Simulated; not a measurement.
# Y2Mn2, PBE: a self-consistent calculation at fixed positions

Program: an electronic-structure code (development build), plane waves with its own PAW datasets. The cell is a known structure type with other elements put in, at an estimated volume, with no exact symmetry. It was generated, and needn't be a real material.

## Input

Lengths are in Å, energies in eV and positions fractional. Keys for the starting density, mixing and convergence are left out.

```yaml
crystal:
  lattice:
    - [3.403257, 0.031535, 0.027398]
    - [0.06307, 7.03191, -0.004164]
    - [0.027398, -0.002082, 3.479815]
  atoms:
    - { symbol: "Y", position: [0.498487, 0.245341, 0.514161] }
    - { symbol: Mn, position: [0.951483, 0.0205985, 0.001571], spin: 3.38, spin_axis: [0.0, 0.0, 1.0] }
    - { symbol: "Y", position: [0.498487, 0.745341, 0.514161] }
    - { symbol: Mn, position: [0.951483, 0.5205985, 0.001571], spin: 3.38, spin_axis: [0.9042, 0.0, 0.42711] }
kpoints:
  mp_grid: { grid: [5, 3, 5], shift: [0.0, 0.5, 0.5] }
magnetization:
  noncollinear: true
  spin_orbit: false
scf:
  occupations: { method: fermi_dirac }
hamiltonian:
  pseudopotentials: { kind: paw }
  xc: pbe
basis:
  ecutwfc: 420
```

## Result

The moments were held by a constraint that the input above leaves out: spin_locking {"lock_directions": true}.

- Free energy: -15493.8560 eV per cell, -3873.4640 eV per atom (its zero depends on the PAW datasets)
- Energy extrapolated to zero smearing: -15493.7643 eV per cell
- Valence electrons: 52
- k-points at the start of the run: 38
- Spin: spinor wavefunctions
- Total spin moment of the cell: about (2.7, 0.0, 4.2) μB

Electrons near each atom are the smooth valence density's integral over a sphere (radii in Å: Y 1.40, Mn 1.40). The spheres may overlap, only waves up to 11 Å⁻¹ are summed, and the values aren't ionic charges. The spin moments are the program's own, under a smooth weight round each atom that overlaps its neighbours', so an atom can show some of a neighbour's spin and they needn't add up to the total.

| Atom | Electrons | Spin moment (x, y, z), μB |
|---|---|---|
| Y 1 | 9.04 | -0.05, 0.00, -0.12 |
| Mn 2 | 14.24 | 0.00, 0.00, 2.99 |
| Y 3 | 9.04 | -0.08, 0.00, -0.10 |
| Mn 4 | 14.24 | 2.71, 0.00, 1.28 |

Long-wave Fourier components of the smooth valence density, as its integral over the cell times exp(-iG·r), in electrons:

| h k l | d, Å | Re | Im |
|---|---|---|---|
| 0 2 0 | 3.515 | 9.53 | -6.60 |
| 0 0 1 | 3.479 | 10.3 | 0.88 |
| 1 0 0 | 3.402 | 9.24 | 6.62 |
| 0 2 -1 | 2.475 | 25.6 | -3.29 |
| 0 2 1 | 2.471 | 25.5 | -5.06 |
| 1 2 0 | 2.467 | 26.1 | 1.38 |
| 1 0 1 | 2.452 | 25.2 | 4.60 |
| 1 -2 0 | 2.423 | 22.9 | 9.15 |
| 1 0 -1 | 2.413 | 24.7 | 6.27 |
| 1 2 1 | 2.023 | 9.17 | 0.67 |
| 1 2 -1 | 2.003 | 9.19 | -0.05 |
| 1 -2 1 | 2.000 | 6.93 | 8.57 |
| 1 -2 -1 | 1.977 | 6.73 | 7.72 |
| 0 4 0 | 1.758 | 15.6 | -6.03 |
